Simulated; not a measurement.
# Mo12P4, a composed functional: a self-consistent calculation at fixed positions

Program: an electronic-structure code (development build), plane waves with its own PAW datasets. The cell is strained, with displaced atoms. It was generated, and needn't be a real material.

## Input

Lengths are in Å, energies in eV and positions fractional. Keys for the starting density, mixing and convergence are left out.

```yaml
crystal:
  lattice:
    - [-0.033192, 0.033933, 4.733578]
    - [4.784962, -4.749701, 2.298668]
    - [4.919821, 4.851368, -2.366037]
  atoms:
    - { symbol: Mo, position: [0.370968, 0.008649, 0.177754] }
    - { symbol: Mo, position: [0.647841, 0.17657, 0.013734] }
    - { symbol: Mo, position: [0.187516, 0.995793, 0.81254] }
    - { symbol: Mo, position: [0.851851, 0.8111, 0.016356] }
    - { symbol: Mo, position: [0.550256, 6.4e-05, 0.595118] }
    - { symbol: Mo, position: [0.415392, 0.608849, 0.003017] }
    - { symbol: Mo, position: [0.985483, 0.989785, 0.392979] }
    - { symbol: Mo, position: [0.023185, 0.40402, 0.993069] }
    - { symbol: Mo, position: [0.505387, 0.356986, 0.350911] }
    - { symbol: Mo, position: [0.151559, 0.353699, 0.638329] }
    - { symbol: Mo, position: [0.488531, 0.659127, 0.642719] }
    - { symbol: Mo, position: [0.86072, 0.660555, 0.358812] }
    - { symbol: P, position: [0.98334, 0.291166, 0.285888] }
    - { symbol: P, position: [0.705143, 0.290992, 0.711146] }
    - { symbol: P, position: [0.002433, 0.720843, 0.7186] }
    - { symbol: P, position: [0.286272, 0.695049, 0.291155] }
kpoints:
  mp_grid: { grid: [4, 3, 3], shift: [0.0, 0.5, 0.5] }
magnetization:
  spin_polarized: false
scf:
  occupations: { method: cold, width: 0.0608 }
  lower_state_search: "off"
hamiltonian:
  pseudopotentials: { kind: paw }
  xc: { exchange: { b88: 0.73, rpw86: 0.27 }, correlation: lyp }
basis:
  ecutwfc: 420
```

## Result

- Free energy: -62760.5041 eV per cell, -3922.5315 eV per atom (its zero depends on the PAW datasets)
- Energy extrapolated to zero smearing: -62760.5040 eV per cell
- Valence electrons: 188
- k-points at the start of the run: 19
- Spin: not polarised

Electrons near each atom are the smooth valence density's integral over a sphere (radii in Å: Mo 1.40, P 1.39). The spheres may overlap, only waves up to 11 Å⁻¹ are summed, and the values aren't ionic charges.

| Atom | Electrons |
|---|---|
| Mo 1 | 13.04 |
| Mo 2 | 13.11 |
| Mo 3 | 13.09 |
| Mo 4 | 13.18 |
| Mo 5 | 13.10 |
| Mo 6 | 13.12 |
| Mo 7 | 13.21 |
| Mo 8 | 13.03 |
| Mo 9 | 13.11 |
| Mo 10 | 13.01 |
| Mo 11 | 13.08 |
| Mo 12 | 13.13 |
| P 13 | 5.66 |
| P 14 | 5.53 |
| P 15 | 5.69 |
| P 16 | 5.92 |

Long-wave Fourier components of the smooth valence density, as its integral over the cell times exp(-iG·r), in electrons:

| h k l | d, Å | Re | Im |
|---|---|---|---|
| 0 0 1 | 6.909 | 5.03 | -2.89 |
| 0 1 0 | 6.765 | 7.09 | 2.95 |
| 0 1 1 | 4.851 | -0.88 | -1.10 |
| 0 1 -1 | 4.816 | -0.42 | 0.09 |
| 1 0 -1 | 4.278 | -7.17 | 1.89 |
| 1 0 0 | 4.272 | -4.88 | -3.73 |
| 1 1 0 | 4.230 | -5.24 | 1.95 |
| 1 1 -1 | 4.224 | -8.75 | 2.81 |
| 0 0 2 | 3.455 | 12.3 | -3.32 |
| 0 2 0 | 3.382 | 8.50 | 0.44 |
| 1 0 -2 | 3.221 | 7.96 | -6.25 |
| 1 0 1 | 3.214 | 12.0 | -1.40 |
| 1 -1 -1 | 3.212 | 5.48 | 4.26 |
| 1 -1 0 | 3.204 | 3.91 | -0.82 |

This state isn't known to be the ground state.
